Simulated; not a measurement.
# Pb4O2F2Cl2, LDA with spin-orbit coupling: a self-consistent calculation at fixed positions

Program: an electronic-structure code (development build), plane waves with its own PAW datasets. The cell is strained, with displaced atoms. It was generated, and needn't be a real material.

## Input

Lengths are in Å, energies in eV and positions fractional. Keys for the starting density, mixing and convergence are left out.

```yaml
crystal:
  lattice:
    - [-5.853384, -0.066025, -0.058017]
    - [-0.066025, -5.863106, -0.003034]
    - [0.096607, 2.934879, 6.36339]
  atoms:
    - { symbol: Pb, position: [0.825689, 0.899984, 0.277179] }
    - { symbol: Pb, position: [0.207592, 0.425173, 0.298319] }
    - { symbol: Pb, position: [0.783432, 0.60064, 0.696494] }
    - { symbol: Pb, position: [0.223353, 0.07642, 0.723088] }
    - { symbol: O, position: [0.96754, 0.271812, 0.518849] }
    - { symbol: O, position: [0.0542, 0.754493, 0.542378] }
    - { symbol: F, position: [0.479948, 0.249071, 0.489576] }
    - { symbol: F, position: [0.514994, 0.79982, 0.491204] }
    - { symbol: Cl, position: [0.749747, 0.304864, 0.981865] }
    - { symbol: Cl, position: [0.209487, 0.691385, 0.981271] }
kpoints:
  mp_grid: { grid: [3, 4, 3], shift: [0.5, 0.0, 0.0] }
magnetization:
  noncollinear: true
  spin_orbit: true
scf:
  occupations: { method: fermi_dirac }
hamiltonian:
  pseudopotentials: { kind: paw_fr }
  xc: lda
basis:
  ecutwfc: 420
```

## Result

- Free energy: -51345.1167 eV per cell, -5134.5117 eV per atom (its zero depends on the PAW datasets)
- Energy extrapolated to zero smearing: -51345.1167 eV per cell
- Valence electrons: 96
- k-points at the start of the run: 19
- Spin: spinor wavefunctions, with every site's spin moment under 0.01 μB

Electrons near each atom are the smooth valence density's integral over a sphere (radii in Å: Pb 1.40, O 0.95, F 0.96, Cl 1.28). The spheres may overlap, only waves up to 11 Å⁻¹ are summed, and the values aren't ionic charges.

| Atom | Electrons |
|---|---|
| Pb 1 | 11.82 |
| Pb 2 | 11.88 |
| Pb 3 | 11.98 |
| Pb 4 | 11.98 |
| O 5 | 5.59 |
| O 6 | 5.67 |
| F 7 | 6.60 |
| F 8 | 6.62 |
| Cl 9 | 6.11 |
| Cl 10 | 6.13 |

Long-wave Fourier components of the smooth valence density, as its integral over the cell times exp(-iG·r), in electrons:

| h k l | d, Å | Re | Im |
|---|---|---|---|
| 0 0 1 | 6.361 | -23.7 | 2.74 |
| 1 0 0 | 5.851 | 11.5 | -1.69 |
| 0 1 -1 | 5.325 | -2.31 | -1.70 |
| 0 1 0 | 5.323 | -2.59 | 2.47 |
| 1 0 -1 | 4.350 | 1.02 | 1.36 |
| 1 0 1 | 4.264 | 1.62 | 0.26 |
| 1 1 -1 | 3.996 | -15.5 | 1.48 |
| 1 1 0 | 3.961 | -10.5 | 2.34 |
| 1 -1 0 | 3.914 | 6.71 | -3.80 |
| 1 -1 1 | 3.883 | 19.4 | -2.89 |
| 0 1 -2 | 3.437 | -7.31 | -2.05 |
| 0 1 1 | 3.435 | -2.61 | 0.60 |
| 0 0 2 | 3.180 | -0.42 | -0.76 |
| 1 1 -2 | 3.002 | 26.8 | -1.51 |

This state isn't known to be the ground state.
